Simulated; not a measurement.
# H2IO4, a composed functional: a self-consistent calculation at fixed positions

Program: an electronic-structure code (development build), plane waves with its own PAW datasets. The cell is a crystal's, with a point defect. It was generated, and needn't be a real material.

## Input

Lengths are in Å, energies in eV and positions fractional. Keys for the starting density, mixing and convergence are left out.

```yaml
crystal:
  lattice:
    - [3.520553, 0.002105, 0.050993]
    - [0.002105, 3.584224, 0.004339]
    - [0.125715, 0.010696, 8.572542]
  atoms:
    - { symbol: H, position: [0.546863, 0.535477, 0.740397] }
    - { symbol: H, position: [0.5267, 0.475013, 0.262154] }
    - { symbol: I, position: [0.969108, 0.007297, 0.516779] }
    - { symbol: O, position: [0.47078, 0.994464, 0.869631] }
    - { symbol: O, position: [0.036547, 0.534872, 0.839874] }
    - { symbol: O, position: [0.525816, 0.026567, 0.138362] }
    - { symbol: O, position: [0.991774, 0.479991, 0.12829] }
kpoints:
  mp_grid: { grid: [5, 5, 2], shift: [0.5, 0.0, 0.0] }
magnetization:
  spin_polarized: false
scf:
  occupations: { method: fermi_dirac }
  lower_state_search: "off"
hamiltonian:
  pseudopotentials: { kind: paw }
  xc:
    exchange: { pbe: { weight: 1.0, kappa: 0.628, mu: 0.2451 } }
    correlation: lda
basis:
  ecutwfc: 420
```

## Result

- Free energy: -9905.6846 eV per cell, -1415.0978 eV per atom (its zero depends on the PAW datasets)
- Energy extrapolated to zero smearing: -9905.5117 eV per cell
- Valence electrons: 43
- k-points at the start of the run: 26
- Spin: not polarised

Electrons near each atom are the smooth valence density's integral over a sphere (radii in Å: H 0.66, I 1.40, O 0.95). The spheres may overlap, only waves up to 11 Å⁻¹ are summed, and the values aren't ionic charges.

| Atom | Electrons |
|---|---|
| H 1 | 0.36 |
| H 2 | 0.35 |
| I 3 | 14.87 |
| O 4 | 5.08 |
| O 5 | 5.11 |
| O 6 | 5.08 |
| O 7 | 5.08 |

Long-wave Fourier components of the smooth valence density, as its integral over the cell times exp(-iG·r), in electrons:

| h k l | d, Å | Re | Im |
|---|---|---|---|
| 0 0 1 | 8.570 | -0.87 | 2.17 |
| 0 0 2 | 4.285 | 7.55 | -3.05 |
| 0 1 0 | 3.584 | 10.5 | -0.68 |
| 1 0 0 | 3.519 | 10.2 | 1.55 |
| 0 1 1 | 3.309 | -12.3 | 0.78 |
| 0 1 -1 | 3.304 | -8.19 | -0.28 |
| 1 0 1 | 3.289 | -9.03 | -0.83 |
| 1 0 -1 | 3.223 | -12.6 | -4.26 |
| 0 0 3 | 2.857 | -22.8 | 1.31 |
| 1 0 2 | 2.759 | 11.7 | -0.53 |
| 0 1 2 | 2.752 | 8.69 | -2.11 |
| 0 1 -2 | 2.746 | 12.9 | 0.73 |
| 1 0 -2 | 2.682 | 5.94 | 4.21 |
| 1 1 0 | 2.513 | -5.01 | 2.42 |

This state isn't known to be the ground state.
